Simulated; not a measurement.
# Ga4Cl8H4, r2SCAN: a self-consistent calculation at fixed positions

Program: an electronic-structure code (development build), plane waves with its own PAW datasets. The cell is strained, with displaced atoms. It was generated, and needn't be a real material.

## Input

Lengths are in Å, energies in eV and positions fractional. Keys for the starting density, mixing and convergence are left out.

```yaml
crystal:
  lattice:
    - [6.25547, 0.006641, 0.007748]
    - [3.121347, -6.01141, 0.019254]
    - [0.600225, 0.026119, -10.009754]
  atoms:
    - { symbol: Ga, position: [0.333239, 0.742873, 0.423977] }
    - { symbol: Ga, position: [0.885961, 0.777528, 0.098747] }
    - { symbol: Ga, position: [0.677096, 0.249585, 0.574203] }
    - { symbol: Ga, position: [0.056007, 0.255498, 0.917744] }
    - { symbol: Cl, position: [0.981763, 0.766446, 0.402971] }
    - { symbol: Cl, position: [0.250849, 0.783829, 0.076291] }
    - { symbol: Cl, position: [0.042408, 0.190309, 0.572892] }
    - { symbol: Cl, position: [0.728035, 0.21445, 0.922966] }
    - { symbol: Cl, position: [0.434294, 0.638364, 0.649031] }
    - { symbol: Cl, position: [0.948405, 0.633902, 0.857351] }
    - { symbol: Cl, position: [0.549889, 0.361986, 0.354552] }
    - { symbol: Cl, position: [0.070284, 0.359034, 0.145017] }
    - { symbol: H, position: [0.387438, 0.880834, 0.354048] }
    - { symbol: H, position: [0.702677, 0.875921, 0.129927] }
    - { symbol: H, position: [0.575757, 0.121023, 0.651382] }
    - { symbol: H, position: [0.302883, 0.117195, 0.871962] }
kpoints:
  mp_grid: { grid: [3, 3, 2], shift: [0.5, 0.5, 0.5] }
magnetization:
  spin_polarized: false
scf:
  occupations: { method: cold, width: 0.1712 }
  lower_state_search: "off"
hamiltonian:
  pseudopotentials: { kind: paw }
  xc: r2scan
basis:
  ecutwfc: 500
```

## Result

- Free energy: -23902.2853 eV per cell, -1493.8928 eV per atom (its zero depends on the PAW datasets)
- Energy extrapolated to zero smearing: -23902.2853 eV per cell
- Valence electrons: 112
- k-points at the start of the run: 9
- Spin: not polarised

Electrons near each atom are the smooth valence density's integral over a sphere (radii in Å: Ga 1.40, Cl 1.28, H 0.66). The spheres may overlap, only waves up to 11 Å⁻¹ are summed, and the values aren't ionic charges.

| Atom | Electrons |
|---|---|
| Ga 1 | 12.45 |
| Ga 2 | 12.34 |
| Ga 3 | 12.26 |
| Ga 4 | 12.23 |
| Cl 5 | 6.28 |
| Cl 6 | 6.20 |
| Cl 7 | 6.28 |
| Cl 8 | 6.24 |
| Cl 9 | 6.21 |
| Cl 10 | 6.21 |
| Cl 11 | 6.23 |
| Cl 12 | 6.21 |
| H 13 | 0.82 |
| H 14 | 1.18 |
| H 15 | 0.69 |
| H 16 | 0.72 |

Long-wave Fourier components of the smooth valence density, as its integral over the cell times exp(-iG·r), in electrons:

| h k l | d, Å | Re | Im |
|---|---|---|---|
| 0 0 1 | 10.010 | -0.38 | -1.98 |
| 0 1 0 | 6.015 | -6.27 | 0.06 |
| 1 0 0 | 5.546 | 16.8 | 1.49 |
| 1 1 0 | 5.538 | 19.4 | 0.64 |
| 0 1 -1 | 5.167 | -19.3 | 0.02 |
| 0 1 1 | 5.144 | 22.0 | -1.14 |
| 0 0 2 | 5.005 | 27.3 | 0.21 |
| 1 0 1 | 4.968 | 21.1 | 2.49 |
| 1 1 1 | 4.951 | -19.8 | 1.57 |
| 1 1 -1 | 4.747 | -38.0 | -1.73 |
| 1 0 -1 | 4.743 | 33.7 | 3.23 |
| 0 1 -2 | 3.857 | 3.68 | 0.18 |
| 0 1 2 | 3.838 | 6.30 | -6.45 |
| 1 0 2 | 3.821 | 17.0 | 1.23 |

This state isn't known to be the ground state.
